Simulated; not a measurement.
# Co2YSi2, r2SCAN with spin-orbit coupling: a self-consistent calculation at fixed positions

Program: an electronic-structure code (development build), plane waves with its own PAW datasets. The cell is a known structure type with other elements put in, then strained and with its atoms displaced. It was generated, and needn't be a real material.

## Input

Lengths are in Å, energies in eV and positions fractional. Keys for the starting density, mixing and convergence are left out.

```yaml
crystal:
  lattice:
    - [-0.015037, 3.985252, 0.006307]
    - [3.980627, -0.015037, -0.005081]
    - [1.988798, 1.977656, -4.663749]
  atoms:
    - { symbol: Co, position: [0.773473, 0.239517, 0.503052], spin: 3, spin_axis: [0.24139, 0.84691, -0.47378] }
    - { symbol: Co, position: [0.264511, 0.742105, 0.49857], spin: 3, spin_axis: [0.24139, 0.84691, -0.47378] }
    - { symbol: "Y", position: [0.992541, 0.016147, 0.013486] }
    - { symbol: Si, position: [0.380586, 0.407232, 0.236633] }
    - { symbol: Si, position: [0.590992, 0.605183, 0.769044] }
kpoints:
  mp_grid: { grid: [5, 5, 4], shift: [0.5, 0.5, 0.5] }
magnetization:
  noncollinear: true
  spin_orbit: true
scf:
  occupations: { method: fermi_dirac }
hamiltonian:
  pseudopotentials: { kind: paw_fr }
  xc: r2scan
basis:
  ecutwfc: 500
```

## Result

- Free energy: -15396.2413 eV per cell, -3079.2483 eV per atom (its zero depends on the PAW datasets)
- Energy extrapolated to zero smearing: -15396.1992 eV per cell
- Valence electrons: 53
- k-points at the start of the run: 100
- Spin: spinor wavefunctions
- Total spin moment of the cell: about (0.0, 0.1, -0.1) μB

Electrons near each atom are the smooth valence density's integral over a sphere (radii in Å: Co 1.39, Y 1.40, Si 1.40). The spheres may overlap, only waves up to 11 Å⁻¹ are summed, and the values aren't ionic charges. The spin moments are the program's own, under a smooth weight round each atom that overlaps its neighbours', so an atom can show some of a neighbour's spin and they needn't add up to the total.

| Atom | Electrons | Spin moment (x, y, z), μB |
|---|---|---|
| Co 1 | 16.95 | 0.16, 0.55, -0.30 |
| Co 2 | 17.00 | -0.13, -0.46, 0.26 |
| Y 3 | 8.95 | 0.00, 0.00, 0.00 |
| Si 4 | 3.98 | 0.00, 0.00, 0.00 |
| Si 5 | 3.93 | 0.00, 0.00, 0.00 |

Long-wave Fourier components of the smooth valence density, as its integral over the cell times exp(-iG·r), in electrons:

| h k l | d, Å | Re | Im |
|---|---|---|---|
| 0 0 1 | 4.664 | -21.6 | -0.52 |
| 1 0 0 | 3.669 | 4.47 | -0.05 |
| 0 1 1 | 3.664 | 4.21 | -1.07 |
| 1 0 1 | 3.661 | 2.88 | -0.27 |
| 0 1 0 | 3.658 | 3.79 | -0.54 |
| 1 -1 0 | 2.827 | -17.5 | 5.34 |
| 1 1 1 | 2.806 | -17.8 | 1.03 |
| 1 0 -1 | 2.455 | 4.16 | 0.64 |
| 0 1 2 | 2.454 | 4.06 | -1.15 |
| 1 0 2 | 2.448 | 5.82 | -0.60 |
| 0 1 -1 | 2.447 | 3.95 | -0.12 |
| 1 -1 -1 | 2.422 | 25.7 | -2.92 |
| 1 -1 1 | 2.413 | 25.8 | -3.78 |
| 1 1 0 | 2.405 | 26.2 | -1.56 |

This state isn't known to be the ground state.
